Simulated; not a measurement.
# CsFP2S7, a composed functional: a self-consistent calculation at fixed positions

Program: an electronic-structure code (development build), plane waves with its own PAW datasets. The cell is a known structure type with other elements put in, at an estimated volume. It was generated, and needn't be a real material.

## Input

Lengths are in Å, energies in eV and positions fractional. Keys for the starting density, mixing and convergence are left out.

```yaml
crystal:
  lattice:
    - [4.305429, 4.786479, 0.0]
    - [4.305429, -4.786479, 0.0]
    - [0.892013, 0.0, -6.710366]
  atoms:
    - { symbol: Cs, position: [0.89716, 0.10284, 0.0] }
    - { symbol: F, position: [0.48837, 0.51163, 0.5] }
    - { symbol: P, position: [0.94007, 0.66113, 0.5753] }
    - { symbol: P, position: [0.33887, 0.05993, 0.4247] }
    - { symbol: S, position: [0.67587, 0.64289, 0.7663] }
    - { symbol: S, position: [0.35711, 0.32413, 0.2337] }
    - { symbol: S, position: [0.84387, 0.52393, 0.3352] }
    - { symbol: S, position: [0.47607, 0.15613, 0.6648] }
    - { symbol: S, position: [0.17438, 0.54942, 0.7166] }
    - { symbol: S, position: [0.45058, 0.82562, 0.2834] }
    - { symbol: S, position: [0.0073, 0.9927, 0.5] }
kpoints:
  mp_grid: { grid: [3, 3, 3], shift: [0.0, 0.0, 0.0] }
magnetization:
  spin_polarized: false
scf:
  occupations: { method: tetrahedron }
  lower_state_search: "off"
hamiltonian:
  pseudopotentials: { kind: paw }
  xc: { exchange: r2scan, correlation: pbesol }
basis:
  ecutwfc: 500
```

## Result

- Free energy: -14389.0613 eV per cell, -1308.0965 eV per atom (its zero depends on the PAW datasets)
- Valence electrons: 68
- k-points at the start of the run: 10
- Spin: not polarised

Electrons near each atom are the smooth valence density's integral over a sphere (radii in Å: Cs 1.40, F 0.96, P 1.39, S 1.32). The spheres may overlap, only waves up to 11 Å⁻¹ are summed, and the values aren't ionic charges.

| Atom | Electrons |
|---|---|
| Cs 1 | 6.69 |
| F 2 | 6.56 |
| P 3 | 5.56 |
| P 4 | 5.56 |
| S 5 | 5.29 |
| S 6 | 5.29 |
| S 7 | 5.31 |
| S 8 | 5.31 |
| S 9 | 5.32 |
| S 10 | 5.32 |
| S 11 | 5.52 |

Long-wave Fourier components of the smooth valence density, as its integral over the cell times exp(-iG·r), in electrons:

| h k l | d, Å | Re | Im |
|---|---|---|---|
| 0 0 1 | 6.710 | -18.1 | 0.00 |
| 0 1 0 | 6.371 | -4.63 | 0.45 |
| 1 0 0 | 6.371 | -4.63 | -0.45 |
| 0 1 1 | 4.865 | 3.47 | -8.06 |
| 1 0 1 | 4.865 | 3.47 | 8.06 |
| 1 -1 0 | 4.787 | 9.47 | -3.83 |
| 0 1 -1 | 4.409 | 8.75 | -1.72 |
| 1 0 -1 | 4.409 | 8.75 | 1.72 |
| 1 1 0 | 4.268 | 0.46 | 0.00 |
| 1 -1 1 | 3.897 | -4.10 | 10.3 |
| 1 -1 -1 | 3.897 | -4.10 | 10.3 |
| 1 1 1 | 3.837 | -5.48 | 0.00 |
| 1 1 -1 | 3.404 | 5.18 | 0.00 |
| 0 0 2 | 3.355 | 0.06 | 0.00 |

This state isn't known to be the ground state.
